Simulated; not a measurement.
# Ta5As4W, a composed functional: a self-consistent calculation at fixed positions

Program: an electronic-structure code (development build), plane waves with its own PAW datasets. The cell is a crystal's, with a point defect. It was generated, and needn't be a real material.

## Input

Lengths are in Å, energies in eV and positions fractional. Keys for the starting density, mixing and convergence are left out.

```yaml
crystal:
  lattice:
    - [-0.018849, 0.000978, 3.625246]
    - [4.875212, -4.994833, 1.784303]
    - [5.157848, 5.258621, -1.838149]
  atoms:
    - { symbol: Ta, position: [0.040092, 0.982566, 0.994534] }
    - { symbol: As, position: [0.275715, 0.770342, 0.35013] }
    - { symbol: As, position: [0.024963, 0.67459, 0.774855] }
    - { symbol: As, position: [0.68338, 0.247934, 0.642] }
    - { symbol: As, position: [0.993259, 0.300434, 0.248322] }
    - { symbol: Ta, position: [0.432323, 0.921415, 0.685726] }
    - { symbol: Ta, position: [0.3176, 0.351159, 0.967304] }
    - { symbol: Ta, position: [0.625748, 0.044898, 0.323638] }
    - { symbol: Ta, position: [0.700767, 0.689101, 0.061304] }
    - { symbol: W, position: [0.160372, 0.458425, 0.543757] }
kpoints:
  mp_grid: { grid: [5, 3, 3], shift: [0.5, 0.0, 0.5] }
magnetization:
  spin_polarized: false
scf:
  occupations: { method: fermi_dirac }
  lower_state_search: "off"
hamiltonian:
  pseudopotentials: { kind: paw }
  xc: { exchange: rpw86, correlation: lyp }
basis:
  ecutwfc: 420
```

## Result

- Free energy: -79956.6971 eV per cell, -7995.6697 eV per atom (its zero depends on the PAW datasets)
- Energy extrapolated to zero smearing: -79956.5754 eV per cell
- Valence electrons: 139
- k-points at the start of the run: 23
- Spin: not polarised

Electrons near each atom are the smooth valence density's integral over a sphere (radii in Å: Ta 1.40, As 1.40, W 1.40). The spheres may overlap, only waves up to 11 Å⁻¹ are summed, and the values aren't ionic charges.

| Atom | Electrons |
|---|---|
| Ta 1 | 11.30 |
| As 2 | 14.37 |
| As 3 | 14.83 |
| As 4 | 14.73 |
| As 5 | 14.55 |
| Ta 6 | 11.26 |
| Ta 7 | 11.05 |
| Ta 8 | 11.29 |
| Ta 9 | 11.24 |
| W 10 | 12.85 |

Long-wave Fourier components of the smooth valence density, as its integral over the cell times exp(-iG·r), in electrons:

| h k l | d, Å | Re | Im |
|---|---|---|---|
| 0 0 1 | 7.358 | -2.83 | 1.50 |
| 0 1 0 | 6.985 | 0.60 | 0.75 |
| 0 1 -1 | 5.122 | 5.40 | 12.1 |
| 0 1 1 | 5.011 | -3.00 | 0.32 |
| 0 0 2 | 3.679 | -9.46 | -2.99 |
| 0 2 0 | 3.492 | -19.0 | 10.6 |
| 1 0 -1 | 3.421 | 9.11 | 5.73 |
| 1 0 0 | 3.418 | 9.54 | -8.47 |
| 1 1 -1 | 3.416 | 14.9 | -2.64 |
| 1 1 0 | 3.397 | -2.44 | 8.38 |
| 0 1 -2 | 3.285 | 7.26 | -8.05 |
| 0 1 2 | 3.226 | -19.9 | 2.94 |
| 0 2 -1 | 3.182 | -2.91 | -7.83 |
| 0 2 1 | 3.129 | 5.13 | 0.73 |

This state isn't known to be the ground state.
